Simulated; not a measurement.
# DyMo3B2, r2SCAN: a self-consistent calculation at fixed positions

Program: an electronic-structure code (development build), plane waves with its own PAW datasets. The cell is a known structure type with other elements put in, then strained and with its atoms displaced. It was generated, and needn't be a real material.

## Input

Lengths are in Å, energies in eV and positions fractional. Keys for the starting density, mixing and convergence are left out.

```yaml
crystal:
  lattice:
    - [5.522898, -0.000411, -0.001134]
    - [-2.761805, 4.79315, 0.007747]
    - [-0.000622, 0.004551, 3.03566]
  atoms:
    - { symbol: Dy, position: [0.963049, 0.959008, 0.018743] }
    - { symbol: Mo, position: [0.488721, 0.966406, 0.522314] }
    - { symbol: Mo, position: [0.521162, 0.545557, 0.514944] }
    - { symbol: Mo, position: [0.980749, 0.481566, 0.522112] }
    - { symbol: B, position: [0.36079, 0.697305, 0.9705] }
    - { symbol: B, position: [0.642996, 0.327907, 0.991171] }
kpoints:
  mp_grid: { grid: [4, 4, 6], shift: [0.0, 0.0, 0.0] }
magnetization:
  spin_polarized: false
scf:
  occupations: { method: gaussian, width: 0.0211 }
  lower_state_search: standard
hamiltonian:
  pseudopotentials: { kind: paw }
  xc: r2scan
basis:
  ecutwfc: 500
```

## Result

- Free energy: -25826.9875 eV per cell, -4304.4979 eV per atom (its zero depends on the PAW datasets)
- Energy extrapolated to zero smearing: -25826.9865 eV per cell
- Valence electrons: 68
- k-points at the start of the run: 52
- Spin: not polarised

Electrons near each atom are the smooth valence density's integral over a sphere (radii in Å: Dy 1.40, Mo 1.40, B 1.15). The spheres may overlap, only waves up to 11 Å⁻¹ are summed, and the values aren't ionic charges.

| Atom | Electrons |
|---|---|
| Dy 1 | 18.12 |
| Mo 2 | 13.48 |
| Mo 3 | 13.35 |
| Mo 4 | 12.99 |
| B 5 | 3.76 |
| B 6 | 3.19 |

Long-wave Fourier components of the smooth valence density, as its integral over the cell times exp(-iG·r), in electrons:

| h k l | d, Å | Re | Im |
|---|---|---|---|
| 0 1 0 | 4.793 | 3.27 | 8.47 |
| 1 -1 0 | 4.786 | 3.24 | 2.61 |
| 1 0 0 | 4.785 | 2.05 | 5.79 |
| 0 0 1 | 3.036 | -7.88 | 1.86 |
| 1 -2 0 | 2.766 | 7.87 | -4.23 |
| 1 1 0 | 2.766 | 5.73 | -1.23 |
| 2 -1 0 | 2.761 | 7.12 | 0.96 |
| 0 1 1 | 2.568 | 16.0 | -1.54 |
| 1 -1 -1 | 2.566 | 16.8 | 0.41 |
| 1 0 1 | 2.565 | 16.1 | -0.76 |
| 1 0 -1 | 2.562 | 15.5 | 3.42 |
| 1 -1 1 | 2.561 | 16.0 | -4.89 |
| 0 1 -1 | 2.561 | 16.1 | 2.38 |
| 0 2 0 | 2.397 | 23.5 | 5.98 |

This state isn't known to be the ground state.
